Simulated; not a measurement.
# KAs4O6Br, PBE: a self-consistent calculation at fixed positions

Program: an electronic-structure code (development build), plane waves with its own PAW datasets. The cell is disordered. It was generated, and needn't be a real material.

## Input

Lengths are in Å, energies in eV and positions fractional. Keys for the starting density, mixing and convergence are left out.

```yaml
crystal:
  lattice:
    - [6.748213, -0.236295, 0.591532]
    - [-0.76144, 6.303599, -0.618018]
    - [-1.066258, -0.726727, 5.313108]
  atoms:
    - { symbol: K, position: [0.415945, 0.843084, 0.420948] }
    - { symbol: As, position: [0.871697, 0.670832, 0.532442] }
    - { symbol: As, position: [0.757752, 0.48232, 0.935088] }
    - { symbol: As, position: [0.746455, 0.928134, 0.958849] }
    - { symbol: As, position: [0.433431, 0.174494, 0.00541] }
    - { symbol: O, position: [0.100667, 0.914705, 0.904381] }
    - { symbol: O, position: [0.817591, 0.153329, 0.651096] }
    - { symbol: O, position: [0.041194, 0.444801, 0.232013] }
    - { symbol: O, position: [0.148613, 0.137294, 0.679034] }
    - { symbol: O, position: [0.327962, 0.335161, 0.404645] }
    - { symbol: O, position: [0.953482, 0.995676, 0.361046] }
    - { symbol: Br, position: [0.291352, 0.52145, 0.831722] }
kpoints:
  mp_grid: { grid: [3, 3, 4], shift: [0.0, 0.0, 0.5] }
magnetization:
  spin_polarized: false
scf:
  occupations: { method: fermi_dirac }
  lower_state_search: "off"
hamiltonian:
  pseudopotentials: { kind: paw }
  xc: pbe
basis:
  ecutwfc: 420
```

## Result

- Free energy: -27128.4808 eV per cell, -2260.7067 eV per atom (its zero depends on the PAW datasets)
- Energy extrapolated to zero smearing: -27128.3384 eV per cell
- Valence electrons: 112
- k-points at the start of the run: 18
- Spin: not polarised

Electrons near each atom are the smooth valence density's integral over a sphere (radii in Å: K 1.40, As 1.40, O 0.95, Br 1.40). The spheres may overlap, only waves up to 11 Å⁻¹ are summed, and the values aren't ionic charges.

| Atom | Electrons |
|---|---|
| K 1 | 7.81 |
| As 2 | 13.42 |
| As 3 | 13.57 |
| As 4 | 13.55 |
| As 5 | 13.51 |
| O 6 | 5.28 |
| O 7 | 5.26 |
| O 8 | 5.24 |
| O 9 | 5.20 |
| O 10 | 5.24 |
| O 11 | 5.24 |
| Br 12 | 5.88 |

Long-wave Fourier components of the smooth valence density, as its integral over the cell times exp(-iG·r), in electrons:

| h k l | d, Å | Re | Im |
|---|---|---|---|
| 1 0 0 | 6.621 | 7.80 | 14.1 |
| 0 1 0 | 6.136 | 6.06 | -1.50 |
| 0 0 1 | 5.300 | 12.2 | 11.3 |
| 1 -1 0 | 4.992 | 11.5 | -13.3 |
| 0 1 -1 | 4.544 | 3.96 | -13.3 |
| 1 0 -1 | 4.459 | -5.34 | 6.02 |
| 1 1 0 | 4.131 | -17.6 | 7.85 |
| 1 0 1 | 3.877 | -21.9 | 11.8 |
| 1 -1 1 | 3.777 | 2.10 | -3.02 |
| 1 1 -1 | 3.717 | -3.68 | 0.12 |
| 0 1 1 | 3.630 | 3.85 | -8.71 |
| 1 -1 -1 | 3.506 | -7.48 | -12.9 |
| 2 0 0 | 3.311 | -12.2 | 23.9 |
| 2 -1 0 | 3.173 | 10.0 | -0.59 |

This state isn't known to be the ground state.
